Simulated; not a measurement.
# Mg2Fe4O8, BLYP +U: a self-consistent calculation at fixed positions

Program: an electronic-structure code (development build), plane waves with its own PAW datasets. The cell is strained, with displaced atoms. It was generated, and needn't be a real material.

## Input

Lengths are in Å, energies in eV and positions fractional. Keys for the starting density, mixing and convergence are left out.

```yaml
crystal:
  lattice:
    - [-0.069333, 4.207333, 4.010344]
    - [4.007844, 0.034347, 3.906663]
    - [4.026858, 4.122666, 0.015333]
  atoms:
    - { symbol: Mg, position: [0.998767, 0.996722, 0.007078] }
    - { symbol: Mg, position: [0.254832, 0.233934, 0.250791] }
    - { symbol: Fe, position: [0.621285, 0.606717, 0.637275], spin: 4.0 }
    - { symbol: Fe, position: [0.126456, 0.642143, 0.624476], spin: 4.0 }
    - { symbol: Fe, position: [0.608834, 0.627606, 0.123188], spin: 4.0 }
    - { symbol: Fe, position: [0.633182, 0.111976, 0.631924], spin: 4.0 }
    - { symbol: O, position: [0.414376, 0.369541, 0.345759] }
    - { symbol: O, position: [0.380252, 0.876692, 0.881435] }
    - { symbol: O, position: [0.356138, 0.364235, 0.901898] }
    - { symbol: O, position: [0.889615, 0.37517, 0.847832] }
    - { symbol: O, position: [0.872744, 0.382726, 0.354454] }
    - { symbol: O, position: [0.884463, 0.880993, 0.857549] }
    - { symbol: O, position: [0.369958, 0.881957, 0.369596] }
    - { symbol: O, position: [0.8524, 0.879184, 0.386354] }
kpoints:
  mp_grid: { grid: [4, 4, 4], shift: [0.0, 0.5, 0.5] }
magnetization:
  spin_polarized: true
scf:
  occupations: { method: gaussian, width: 0.0496 }
hamiltonian:
  pseudopotentials: { kind: paw }
  xc: blyp
  hubbard: { projectors: atomic, sites: [{ species: Fe, l: d, u_eff: 1.04 }] }
basis:
  ecutwfc: 420
```

## Result

- Free energy: -26358.2736 eV per cell, -1882.7338 eV per atom (its zero depends on the PAW datasets)
- Energy extrapolated to zero smearing: -26358.2736 eV per cell
- Valence electrons: 132
- k-points at the start of the run: 32
- Spin: collinear
- Total spin moment of the cell: about 12.0 μB

Electrons near each atom are the smooth valence density's integral over a sphere (radii in Å: Mg 1.40, Fe 1.40, O 0.95). The spheres may overlap, only waves up to 11 Å⁻¹ are summed, and the values aren't ionic charges. The spin moments are the program's own, from other spheres that don't overlap.

| Atom | Electrons | Spin moment, μB |
|---|---|---|
| Mg 1 | 11.40 | 0.01 |
| Mg 2 | 12.29 | 0.01 |
| Fe 3 | 15.84 | 3.72 |
| Fe 4 | 15.97 | 3.67 |
| Fe 5 | 16.42 | 0.98 |
| Fe 6 | 16.27 | 1.03 |
| O 7 | 5.77 | 0.11 |
| O 8 | 5.78 | 0.10 |
| O 9 | 5.83 | 0.23 |
| O 10 | 5.79 | 0.24 |
| O 11 | 5.73 | 0.12 |
| O 12 | 5.80 | 0.17 |
| O 13 | 5.86 | 0.20 |
| O 14 | 5.81 | 0.21 |

Long-wave Fourier components of the smooth valence density, as its integral over the cell times exp(-iG·r), in electrons:

| h k l | d, Å | Re | Im |
|---|---|---|---|
| 1 0 0 | 4.774 | -12.3 | 10.7 |
| 1 1 1 | 4.665 | -12.7 | -10.5 |
| 0 0 1 | 4.644 | -8.65 | 10.6 |
| 0 1 0 | 4.611 | -8.18 | 10.9 |
| 1 0 1 | 4.146 | -3.55 | -0.02 |
| 0 1 1 | 4.051 | -3.12 | -0.94 |
| 1 1 0 | 3.949 | 3.03 | -0.51 |
| 1 -1 0 | 2.915 | 13.9 | -0.77 |
| 2 1 1 | 2.902 | 14.3 | 5.15 |
| 1 1 2 | 2.881 | 13.8 | -1.49 |
| 1 0 -1 | 2.859 | 13.7 | -5.13 |
| 0 1 -1 | 2.819 | 13.5 | -1.09 |
| 1 2 1 | 2.797 | 13.7 | -2.87 |
| 2 0 1 | 2.518 | 24.7 | 18.7 |

A later search on this cell and these settings reached a state 5.8 meV per atom lower, so the state above isn't the ground state.
